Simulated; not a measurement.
# Pt4Ge4, LDA with spin-orbit coupling: a self-consistent calculation at fixed positions

Program: an electronic-structure code (development build), plane waves with its own PAW datasets. The cell matches entry 2107071 of the Crystallography Open Database, at 0.975 times its volume per atom.

## Input

Lengths are in Å, energies in eV and positions fractional. Keys for the starting density, mixing and convergence are left out.

```yaml
crystal:
  lattice:
    - [5.67125389, 0.0, 0.0]
    - [0.0, 3.66613492, 0.0]
    - [0.0, 0.0, 6.03320662]
  atoms:
    - { symbol: Pt, position: [0.9995, 0.25, 0.1908] }
    - { symbol: Pt, position: [0.5005, 0.75, 0.6908] }
    - { symbol: Pt, position: [0.4995, 0.25, 0.3092] }
    - { symbol: Pt, position: [0.0005, 0.75, 0.8092] }
    - { symbol: Ge, position: [0.185, 0.25, 0.59] }
    - { symbol: Ge, position: [0.315, 0.75, 0.09] }
    - { symbol: Ge, position: [0.685, 0.25, 0.91] }
    - { symbol: Ge, position: [0.815, 0.75, 0.41] }
kpoints:
  mp_grid: { grid: [3, 5, 3], shift: [0.5, 0.0, 0.0] }
magnetization:
  noncollinear: true
  spin_orbit: true
scf:
  occupations: { method: fermi_dirac, width: 0.1465 }
hamiltonian:
  pseudopotentials: { kind: paw_fr }
  xc: lda
basis:
  ecutwfc: 420
```

## Result

- Free energy: -65980.1666 eV per cell, -8247.5208 eV per atom (its zero depends on the PAW datasets)
- Energy extrapolated to zero smearing: -65980.0776 eV per cell
- Valence electrons: 128
- k-points at the start of the run: 12
- Spin: spinor wavefunctions, with every site's spin moment under 0.01 μB

Electrons near each atom are the smooth valence density's integral over a sphere (radii in Å: Pt 1.40, Ge 1.40). The spheres may overlap, only waves up to 11 Å⁻¹ are summed, and the values aren't ionic charges.

| Atom | Electrons |
|---|---|
| Pt 1 | 17.29 |
| Pt 2 | 17.29 |
| Pt 3 | 17.29 |
| Pt 4 | 17.29 |
| Ge 5 | 13.33 |
| Ge 6 | 13.33 |
| Ge 7 | 13.33 |
| Ge 8 | 13.33 |

Long-wave Fourier components of the smooth valence density, as its integral over the cell times exp(-iG·r), in electrons:

| h k l | d, Å | Re | Im |
|---|---|---|---|
| 1 0 1 | 4.132 | 4.74 | 0.00 |
| 1 0 -1 | 4.132 | 4.74 | 0.00 |
| 0 1 1 | 3.133 | -20.8 | 0.00 |
| 0 1 -1 | 3.133 | 20.8 | 0.00 |
| 0 0 2 | 3.017 | -15.7 | 0.00 |
| 2 0 0 | 2.836 | 15.5 | 0.00 |
| 1 1 1 | 2.742 | 28.4 | 0.00 |
| 1 1 -1 | 2.742 | 28.4 | 0.00 |
| 1 -1 1 | 2.742 | -28.4 | 0.00 |
| 1 -1 -1 | 2.742 | -28.4 | 0.00 |
| 1 0 2 | 2.663 | -29.7 | 0.00 |
| 1 0 -2 | 2.663 | 29.7 | 0.00 |
| 2 0 1 | 2.566 | 14.0 | 0.00 |
| 2 0 -1 | 2.566 | -14.0 | 0.00 |

This state isn't known to be the ground state.
